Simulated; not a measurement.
# N, r2SCAN: a self-consistent calculation at fixed positions

Program: an electronic-structure code (development build), plane waves with its own PAW datasets. The system is an isolated atom, molecule or cluster in a periodic box.

## Input

Lengths are in Å, energies in eV and positions fractional. Keys for the starting density, mixing and convergence are left out.

```yaml
crystal:
  lattice:
    - [9.036302, 0.0, 0.0]
    - [0.0, 9.036302, 0.0]
    - [0.0, 0.0, 9.036302]
  atoms:
    - { symbol: "N", position: [0.5, 0.5, 0.5], spin: 3.0 }
kpoints:
  mp_grid: { grid: [1, 1, 1], shift: [0.0, 0.0, 0.0] }
magnetization:
  spin_polarized: true
scf:
  occupations: { method: cold, width: 0.0372 }
hamiltonian:
  pseudopotentials: { kind: paw }
  xc: r2scan
basis:
  ecutwfc: 500
```

## Result

- Free energy: -380.0229 eV per cell, -380.0229 eV per atom (its zero depends on the PAW datasets)
- Energy extrapolated to zero smearing: -380.0229 eV per cell
- Valence electrons: 5
- k-points at the start of the run: 1
- Spin: collinear
- Total spin moment of the cell: about 3.0 μB

Electrons near each atom are the smooth valence density's integral over a sphere (radii in Å: N 1.02). The spheres may overlap, only waves up to 11 Å⁻¹ are summed, and the values aren't ionic charges. The spin moments are the program's own, from other spheres that don't overlap.

| Atom | Electrons | Spin moment, μB |
|---|---|---|
| N 1 | 4.05 | 3.00 |

Long-wave Fourier components of the smooth valence density, as its integral over the cell times exp(-iG·r), in electrons:

| h k l | d, Å | Re | Im |
|---|---|---|---|
| 0 0 1 | 9.036 | -4.74 | 0.00 |
| 0 1 0 | 9.036 | -4.74 | 0.00 |
| 1 0 0 | 9.036 | -4.74 | 0.00 |
| 0 1 1 | 6.390 | 4.49 | 0.00 |
| 0 1 -1 | 6.390 | 4.49 | 0.00 |
| 1 0 1 | 6.390 | 4.49 | 0.00 |
| 1 0 -1 | 6.390 | 4.49 | 0.00 |
| 1 1 0 | 6.390 | 4.49 | 0.00 |
| 1 -1 0 | 6.390 | 4.49 | 0.00 |
| 1 1 1 | 5.217 | -4.26 | 0.00 |
| 1 1 -1 | 5.217 | -4.26 | 0.00 |
| 1 -1 1 | 5.217 | -4.26 | 0.00 |
| 1 -1 -1 | 5.217 | -4.26 | 0.00 |
| 0 0 2 | 4.518 | 4.05 | 0.00 |

This state isn't known to be the ground state.
